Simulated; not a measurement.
# MoSb, PBE +U: a self-consistent calculation at fixed positions

Program: an electronic-structure code (development build), plane waves with its own PAW datasets. The cell is a known structure type with other elements put in, then strained and with its atoms displaced. It was generated, and needn't be a real material.

## Input

Lengths are in Å, energies in eV and positions fractional. Keys for the starting density, mixing and convergence are left out.

```yaml
crystal:
  lattice:
    - [0.057567, 2.873494, 2.811867]
    - [3.045463, -0.05041, 2.919844]
    - [2.923203, 2.859211, 0.07185]
  atoms:
    - { symbol: Mo, position: [0.070015, 0.008679, 0.933204] }
    - { symbol: Sb, position: [0.343996, 0.270338, 0.255615] }
kpoints:
  mp_grid: { grid: [6, 5, 6], shift: [0.5, 0.5, 0.5] }
magnetization:
  spin_polarized: false
scf:
  occupations: { method: fermi_dirac }
  lower_state_search: "off"
hamiltonian:
  pseudopotentials: { kind: paw }
  xc: pbe
  hubbard:
    projectors: all-electron-ortho-atomic
    sites: [{ species: Mo, l: d, u_eff: 3.28 }]
basis:
  ecutwfc: 420
```

## Result

- Free energy: -11432.3728 eV per cell, -5716.1864 eV per atom (its zero depends on the PAW datasets)
- Energy extrapolated to zero smearing: -11432.3410 eV per cell
- Valence electrons: 29
- k-points at the start of the run: 90
- Spin: not polarised

Electrons near each atom are the smooth valence density's integral over a sphere (radii in Å: Mo 1.40, Sb 1.40). The spheres may overlap, only waves up to 11 Å⁻¹ are summed, and the values aren't ionic charges.

| Atom | Electrons |
|---|---|
| Mo 1 | 13.10 |
| Sb 2 | 13.79 |

Eigenvalues of the Hubbard occupation matrices (for one spin):

- Mo 1 4d: 0.30 0.54 0.62 0.67 0.79

Long-wave Fourier components of the smooth valence density, as its integral over the cell times exp(-iG·r), in electrons:

| h k l | d, Å | Re | Im |
|---|---|---|---|
| 0 1 0 | 3.445 | 7.58 | -10.3 |
| 1 1 1 | 3.367 | 15.4 | 6.47 |
| 1 0 0 | 3.277 | 2.33 | -11.5 |
| 0 0 1 | 3.258 | 7.23 | -6.01 |
| 0 1 1 | 2.951 | -1.48 | 4.18 |
| 1 0 1 | 2.891 | 0.55 | 4.94 |
| 1 1 0 | 2.826 | -0.01 | 2.12 |
| 1 2 1 | 2.107 | 8.89 | -5.50 |
| 1 -1 0 | 2.088 | 10.1 | -4.60 |
| 1 1 2 | 2.043 | 8.69 | -2.69 |
| 0 1 -1 | 2.033 | 9.81 | -2.54 |
| 2 1 1 | 2.009 | 5.28 | -8.03 |
| 1 0 -1 | 1.980 | 7.54 | -6.11 |
| 0 2 1 | 1.814 | 5.01 | 6.05 |

This state isn't known to be the ground state.
